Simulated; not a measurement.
# Eu4, r2SCAN: a self-consistent calculation at fixed positions

Program: an electronic-structure code (development build), plane waves with its own PAW datasets. The system is an isolated atom, molecule or cluster in a periodic box.

## Input

Lengths are in Å, energies in eV and positions fractional. Keys for the starting density, mixing and convergence are left out.

```yaml
crystal:
  lattice:
    - [20.51347, 0.0, 0.0]
    - [0.0, 15.309186, 0.0]
    - [0.0, 0.0, 12.483848]
  atoms:
    - { symbol: Eu, position: [0.428099904, 0.463934157, 0.490026538] }
    - { symbol: Eu, position: [0.57023651, 0.540772639, 0.506330564] }
    - { symbol: Eu, position: [0.285634956, 0.382735177, 0.469355618] }
    - { symbol: Eu, position: [0.714365044, 0.617264823, 0.530644382] }
kpoints:
  mp_grid: { grid: [1, 1, 1], shift: [0.0, 0.0, 0.0] }
magnetization:
  spin_polarized: false
scf:
  occupations: { method: fermi_dirac, width: 0.0347 }
  lower_state_search: standard
hamiltonian:
  pseudopotentials: { kind: paw }
  xc: r2scan
basis:
  ecutwfc: 500
```

## Result

- Free energy: -35079.9593 eV per cell, -8769.9898 eV per atom (its zero depends on the PAW datasets)
- Energy extrapolated to zero smearing: -35079.8899 eV per cell
- Valence electrons: 68
- k-points at the start of the run: 1
- Spin: not polarised

Electrons near each atom are the smooth valence density's integral over a sphere (radii in Å: Eu 1.40). The spheres may overlap, only waves up to 11 Å⁻¹ are summed, and the values aren't ionic charges.

| Atom | Electrons |
|---|---|
| Eu 1 | 14.81 |
| Eu 2 | 14.81 |
| Eu 3 | 14.71 |
| Eu 4 | 14.71 |

Long-wave Fourier components of the smooth valence density, as its integral over the cell times exp(-iG·r), in electrons:

| h k l | d, Å | Re | Im |
|---|---|---|---|
| 1 0 0 | 20.514 | -37.5 | -0.16 |
| 0 1 0 | 15.309 | -56.4 | 0.47 |
| 0 0 1 | 12.484 | -64.3 | -0.37 |
| 1 1 0 | 12.269 | 9.20 | -0.24 |
| 1 -1 0 | 12.269 | 58.3 | 0.64 |
| 1 0 1 | 10.664 | 29.2 | 0.47 |
| 1 0 -1 | 10.664 | 42.5 | -0.18 |
| 2 0 0 | 10.257 | -8.61 | 0.21 |
| 0 1 1 | 9.675 | 49.1 | -0.10 |
| 0 1 -1 | 9.675 | 58.0 | -0.82 |
| 1 1 1 | 8.751 | -2.98 | -0.05 |
| 1 1 -1 | 8.751 | -15.4 | 0.53 |
| 1 -1 1 | 8.751 | -51.7 | -0.95 |
| 1 -1 -1 | 8.751 | -59.1 | -0.27 |

This state isn't known to be the ground state.
